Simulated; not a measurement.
# CZr2Al3, r2SCAN: a self-consistent calculation at fixed positions

Program: an electronic-structure code (development build), plane waves with its own PAW datasets. The cell is a known structure type with other elements put in, at an estimated volume. It was generated, and needn't be a real material.

## Input

Lengths are in Å, energies in eV and positions fractional. Keys for the starting density, mixing and convergence are left out.

```yaml
crystal:
  lattice:
    - [3.422613, 0.0, 0.0]
    - [0.0, 3.422613, 0.0]
    - [0.0, 0.0, 7.554261]
  atoms:
    - { symbol: C, position: [0.0, 0.0, 0.0] }
    - { symbol: Zr, position: [0.0, 0.5, 0.7365] }
    - { symbol: Zr, position: [0.5, 0.0, 0.2635] }
    - { symbol: Al, position: [0.5, 0.5, 0.0] }
    - { symbol: Al, position: [0.0, 0.5, 0.3835] }
    - { symbol: Al, position: [0.5, 0.0, 0.6165] }
kpoints:
  mp_grid: { grid: [5, 5, 3], shift: [0.5, 0.5, 0.5] }
magnetization:
  spin_polarized: false
scf:
  occupations: { method: gaussian, width: 0.1076 }
  lower_state_search: "off"
hamiltonian:
  pseudopotentials: { kind: paw }
  xc: r2scan
basis:
  ecutwfc: 500
```

## Result

- Free energy: -10258.2351 eV per cell, -1709.7058 eV per atom (its zero depends on the PAW datasets)
- Energy extrapolated to zero smearing: -10258.2179 eV per cell
- Valence electrons: 37
- k-points at the start of the run: 12
- Spin: not polarised

Electrons near each atom are the smooth valence density's integral over a sphere (radii in Å: C 1.06, Zr 1.40, Al 1.40). The spheres may overlap, only waves up to 11 Å⁻¹ are summed, and the values aren't ionic charges.

| Atom | Electrons |
|---|---|
| C 1 | 3.49 |
| Zr 2 | 10.52 |
| Zr 3 | 10.52 |
| Al 4 | 2.38 |
| Al 5 | 2.55 |
| Al 6 | 2.55 |

Long-wave Fourier components of the smooth valence density, as its integral over the cell times exp(-iG·r), in electrons:

| h k l | d, Å | Re | Im |
|---|---|---|---|
| 0 0 1 | 7.554 | 0.79 | 0.00 |
| 0 0 2 | 3.777 | -10.9 | 0.00 |
| 0 1 0 | 3.423 | 1.80 | 0.00 |
| 1 0 0 | 3.423 | 1.80 | 0.00 |
| 0 1 1 | 3.118 | 1.86 | -11.6 |
| 0 1 -1 | 3.118 | 1.86 | 11.6 |
| 1 0 1 | 3.118 | 1.86 | 11.6 |
| 1 0 -1 | 3.118 | 1.86 | -11.6 |
| 0 1 2 | 2.536 | 1.79 | 1.26 |
| 0 1 -2 | 2.536 | 1.79 | -1.26 |
| 1 0 2 | 2.536 | 1.79 | -1.26 |
| 1 0 -2 | 2.536 | 1.79 | 1.26 |
| 0 0 3 | 2.518 | 4.46 | 0.00 |
| 1 1 0 | 2.420 | -7.05 | 0.00 |

This state isn't known to be the ground state.
